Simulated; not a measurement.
# YbMn2Sb2, PBE0: a self-consistent calculation at fixed positions

Program: an electronic-structure code (development build), plane waves with its own PAW datasets. The cell is strained, with displaced atoms. It was generated, and needn't be a real material.

## Input

Lengths are in Å, energies in eV and positions fractional. Keys for the starting density, mixing and convergence are left out.

```yaml
crystal:
  lattice:
    - [4.411605, 0.053428, 0.0176]
    - [-2.159532, 3.7886, -0.098724]
    - [0.028954, -0.170816, 7.36846]
  atoms:
    - { symbol: Yb, position: [0.987855, 0.970637, 0.001624], spin: 1.0 }
    - { symbol: Mn, position: [0.272305, 0.701106, 0.604237], spin: 4.5 }
    - { symbol: Mn, position: [0.707292, 0.328336, 0.388001], spin: 4.5 }
    - { symbol: Sb, position: [0.365696, 0.607751, 0.248449] }
    - { symbol: Sb, position: [0.637605, 0.376317, 0.694939] }
kpoints:
  mp_grid: { grid: [3, 3, 1], shift: [0, 0, 0] }
magnetization:
  spin_polarized: true
scf:
  occupations: { method: fermi_dirac }
hamiltonian:
  pseudopotentials: { kind: paw }
  xc: pbe0
basis:
  ecutwfc: 420
```

## Result

The hybrid ran on the mesh above. Its free energy and density were then corrected to a 5×5×3 mesh, by adding the change that a PBE run showed between the two meshes.

- Free energy: -34565.7140 eV per cell, -6913.1428 eV per atom (its zero depends on the PAW datasets)
- Valence electrons: 84
- k-points at the start of the run: 5
- Spin: collinear
- Total spin moment of the cell: about -0.2 μB

Electrons near each atom are the smooth valence density's integral over a sphere (radii in Å: Yb 1.40, Mn 1.40, Sb 1.40). The spheres may overlap, only waves up to 11 Å⁻¹ are summed, and the values aren't ionic charges. The spin moments are the program's own, from other spheres that don't overlap.

| Atom | Electrons | Spin moment, μB |
|---|---|---|
| Yb 1 | 22.07 | -0.01 |
| Mn 2 | 14.21 | 4.14 |
| Mn 3 | 14.37 | -3.88 |
| Sb 4 | 13.42 | -0.01 |
| Sb 5 | 13.58 | 0.01 |

Long-wave Fourier components of the smooth valence density, as its integral over the cell times exp(-iG·r), in electrons:

| h k l | d, Å | Re | Im |
|---|---|---|---|
| 0 0 1 | 7.362 | -3.97 | -1.57 |
| 1 0 0 | 3.859 | -0.22 | 1.28 |
| 0 1 0 | 3.811 | -6.72 | 3.45 |
| 1 -1 0 | 3.778 | -0.70 | -4.98 |
| 0 0 2 | 3.681 | 4.76 | -7.02 |
| 0 1 -1 | 3.451 | 26.5 | 2.56 |
| 1 0 -1 | 3.441 | 24.3 | -2.08 |
| 1 -1 1 | 3.404 | 43.2 | 1.33 |
| 1 0 1 | 3.395 | 22.3 | 0.55 |
| 0 1 1 | 3.322 | 25.9 | 6.88 |
| 1 -1 -1 | 3.320 | 20.5 | 5.72 |
| 0 1 -2 | 2.712 | 10.8 | 1.30 |
| 1 0 -2 | 2.685 | 38.5 | -0.35 |
| 1 -1 2 | 2.678 | 17.5 | -1.97 |

This state isn't known to be the ground state.
